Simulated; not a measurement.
# Co2P4, r2SCANh: a self-consistent calculation at fixed positions

Program: an electronic-structure code (development build), plane waves with its own PAW datasets. The cell is a known structure type with other elements put in, at an estimated volume. It was generated, and needn't be a real material.

## Input

Lengths are in Å, energies in eV and positions fractional. Keys for the starting density, mixing and convergence are left out.

```yaml
crystal:
  lattice:
    - [5.15027258, 0.0, 0.0]
    - [0.0, 5.15027258, 0.0]
    - [0.0, 0.0, 3.43103317]
  atoms:
    - { symbol: Co, position: [0.0, 0.0, 0.0], spin: 3.0 }
    - { symbol: Co, position: [0.5, 0.5, 0.5], spin: 3.0 }
    - { symbol: P, position: [0.3035, 0.3035, 0.0] }
    - { symbol: P, position: [0.1965, 0.8035, 0.5] }
    - { symbol: P, position: [0.6965, 0.6965, 0.0] }
    - { symbol: P, position: [0.8035, 0.1965, 0.5] }
kpoints:
  mp_grid: { grid: [4, 4, 5], shift: [0, 0, 0] }
magnetization:
  spin_polarized: true
scf:
  occupations: { method: fermi_dirac }
hamiltonian:
  pseudopotentials: { kind: paw }
  xc: r2scanh
basis:
  ecutwfc: 500
```

## Result

- Free energy: -13296.4078 eV per cell, -2216.0680 eV per atom (its zero depends on the PAW datasets)
- Energy extrapolated to zero smearing: -13296.3836 eV per cell
- Valence electrons: 54
- k-points at the start of the run: 18
- Spin: collinear, with every site's spin moment under 0.01 μB

Electrons near each atom are the smooth valence density's integral over a sphere (radii in Å: Co 1.39, P 1.39). The spheres may overlap, only waves up to 11 Å⁻¹ are summed, and the values aren't ionic charges.

| Atom | Electrons |
|---|---|
| Co 1 | 17.65 |
| Co 2 | 17.65 |
| P 3 | 4.56 |
| P 4 | 4.56 |
| P 5 | 4.56 |
| P 6 | 4.56 |

Long-wave Fourier components of the smooth valence density, as its integral over the cell times exp(-iG·r), in electrons:

| h k l | d, Å | Re | Im |
|---|---|---|---|
| 1 1 0 | 3.642 | 28.7 | 0.00 |
| 1 -1 0 | 3.642 | 28.7 | 0.00 |
| 0 1 1 | 2.855 | 22.7 | 0.00 |
| 0 1 -1 | 2.855 | 22.7 | 0.00 |
| 1 0 1 | 2.855 | 22.7 | 0.00 |
| 1 0 -1 | 2.855 | 22.7 | 0.00 |
| 0 2 0 | 2.575 | 19.6 | 0.00 |
| 2 0 0 | 2.575 | 19.6 | 0.00 |
| 1 1 1 | 2.497 | -3.54 | 0.00 |
| 1 1 -1 | 2.497 | -3.54 | 0.00 |
| 1 -1 1 | 2.497 | 3.54 | 0.00 |
| 1 -1 -1 | 2.497 | 3.54 | 0.00 |
| 1 2 0 | 2.303 | 1.74 | 0.00 |
| 1 -2 0 | 2.303 | -1.74 | 0.00 |

This state isn't known to be the ground state.
